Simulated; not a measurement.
# PB2, PBE: a self-consistent calculation at fixed positions

Program: an electronic-structure code (development build), plane waves with its own PAW datasets. The cell is a crystal's, with a point defect. It was generated, and needn't be a real material.

## Input

Lengths are in Å, energies in eV and positions fractional. Keys for the starting density, mixing and convergence are left out.

```yaml
crystal:
  lattice:
    - [0.010853, 2.731536, 0.025126]
    - [2.806525, 0.010798, -0.020194]
    - [1.433471, 1.340491, -3.374015]
  atoms:
    - { symbol: P, position: [0.316147, 0.338059, 0.400086] }
    - { symbol: B, position: [0.694367, 0.619428, 0.726188] }
    - { symbol: B, position: [0.992811, 0.963921, 0.976549] }
kpoints:
  mp_grid: { grid: [7, 7, 5], shift: [0.0, 0.0, 0.5] }
magnetization:
  spin_polarized: false
scf:
  occupations: { method: gaussian, width: 0.0333 }
hamiltonian:
  pseudopotentials: { kind: paw }
  xc: pbe
basis:
  ecutwfc: 420
```

## Result

- Free energy: -1063.1336 eV per cell, -354.3779 eV per atom (its zero depends on the PAW datasets)
- Energy extrapolated to zero smearing: -1063.1332 eV per cell
- Valence electrons: 11
- k-points at the start of the run: 123
- Spin: not polarised

Electrons near each atom are the smooth valence density's integral over a sphere (radii in Å: P 1.39, B 1.15). The spheres may overlap, only waves up to 11 Å⁻¹ are summed, and the values aren't ionic charges.

| Atom | Electrons |
|---|---|
| P 1 | 5.22 |
| B 2 | 2.92 |
| B 3 | 2.91 |

Long-wave Fourier components of the smooth valence density, as its integral over the cell times exp(-iG·r), in electrons:

| h k l | d, Å | Re | Im |
|---|---|---|---|
| 0 0 1 | 3.376 | -0.44 | 0.55 |
| 0 1 1 | 2.605 | 0.31 | 0.76 |
| 0 1 0 | 2.578 | -0.37 | -0.09 |
| 1 0 0 | 2.548 | 0.23 | -0.05 |
| 1 0 1 | 2.516 | -0.14 | 0.83 |
| 1 1 1 | 1.965 | 1.02 | -0.01 |
| 1 -1 0 | 1.949 | 0.99 | -0.24 |
| 0 1 2 | 1.768 | 0.36 | 0.05 |
| 1 0 -1 | 1.753 | 0.42 | 0.00 |
| 0 1 -1 | 1.743 | 0.34 | 0.13 |
| 1 0 2 | 1.721 | 0.21 | -0.03 |
| 1 -1 -1 | 1.705 | 0.08 | -0.23 |
| 1 1 0 | 1.700 | 0.07 | -0.17 |
| 1 1 2 | 1.696 | 0.18 | 0.31 |

This state isn't known to be the ground state.
